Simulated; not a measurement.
# WGe, PBE: a self-consistent calculation at fixed positions

Program: an electronic-structure code (development build), plane waves with its own PAW datasets. The cell is a known structure type with other elements put in, at an estimated volume. It was generated, and needn't be a real material.

## Input

Lengths are in Å, energies in eV and positions fractional. Keys for the starting density, mixing and convergence are left out.

```yaml
crystal:
  lattice:
    - [1.58605686, 2.74712716, 0.0]
    - [-1.58605686, 2.74712716, 0.0]
    - [0.0, 0.0, 3.10625723]
  atoms:
    - { symbol: W, position: [0.0, 0.0, 0.0], spin: 1, spin_axis: [1.0, 0.0, 0.0] }
    - { symbol: Ge, position: [0.3333, 0.3334, 0.5] }
kpoints:
  mp_grid: { grid: [7, 7, 6], shift: [0.0, 0.0, 0.0] }
magnetization:
  noncollinear: true
  spin_orbit: false
  spin_spiral: { q: [0.0, 0.0, 0.0] }
scf:
  occupations: { method: fermi_dirac }
hamiltonian:
  pseudopotentials: { kind: paw }
  xc: pbe
basis:
  ecutwfc: 420
```

## Result

- Free energy: -14678.2789 eV per cell, -7339.1394 eV per atom (its zero depends on the PAW datasets)
- Energy extrapolated to zero smearing: -14678.2730 eV per cell
- Valence electrons: 28
- k-points at the start of the run: 64
- Spin: spinor wavefunctions, with every site's spin moment under 0.01 μB

Electrons near each atom are the smooth valence density's integral over a sphere (radii in Å: W 1.40, Ge 1.40). The spheres may overlap, only waves up to 11 Å⁻¹ are summed, and the values aren't ionic charges.

| Atom | Electrons |
|---|---|
| W 1 | 12.97 |
| Ge 2 | 14.30 |

Long-wave Fourier components of the smooth valence density, as its integral over the cell times exp(-iG·r), in electrons:

| h k l | d, Å | Re | Im |
|---|---|---|---|
| 0 0 1 | 3.106 | -2.25 | 0.00 |
| 0 1 0 | 2.747 | 2.02 | -7.96 |
| 1 0 0 | 2.747 | 2.03 | -7.96 |
| 1 1 0 | 2.747 | 2.03 | 7.96 |
| 0 1 1 | 2.058 | 7.82 | 6.47 |
| 0 1 -1 | 2.058 | 7.82 | 6.47 |
| 1 0 1 | 2.058 | 7.82 | 6.48 |
| 1 0 -1 | 2.058 | 7.82 | 6.48 |
| 1 1 1 | 2.058 | 7.82 | -6.48 |
| 1 1 -1 | 2.058 | 7.82 | -6.48 |
| 1 2 0 | 1.586 | 8.14 | 0.00 |
| 1 -1 0 | 1.586 | 8.14 | 0.00 |
| 2 1 0 | 1.586 | 8.14 | 0.00 |
| 0 0 2 | 1.553 | 7.75 | 0.00 |

This state isn't known to be the ground state.
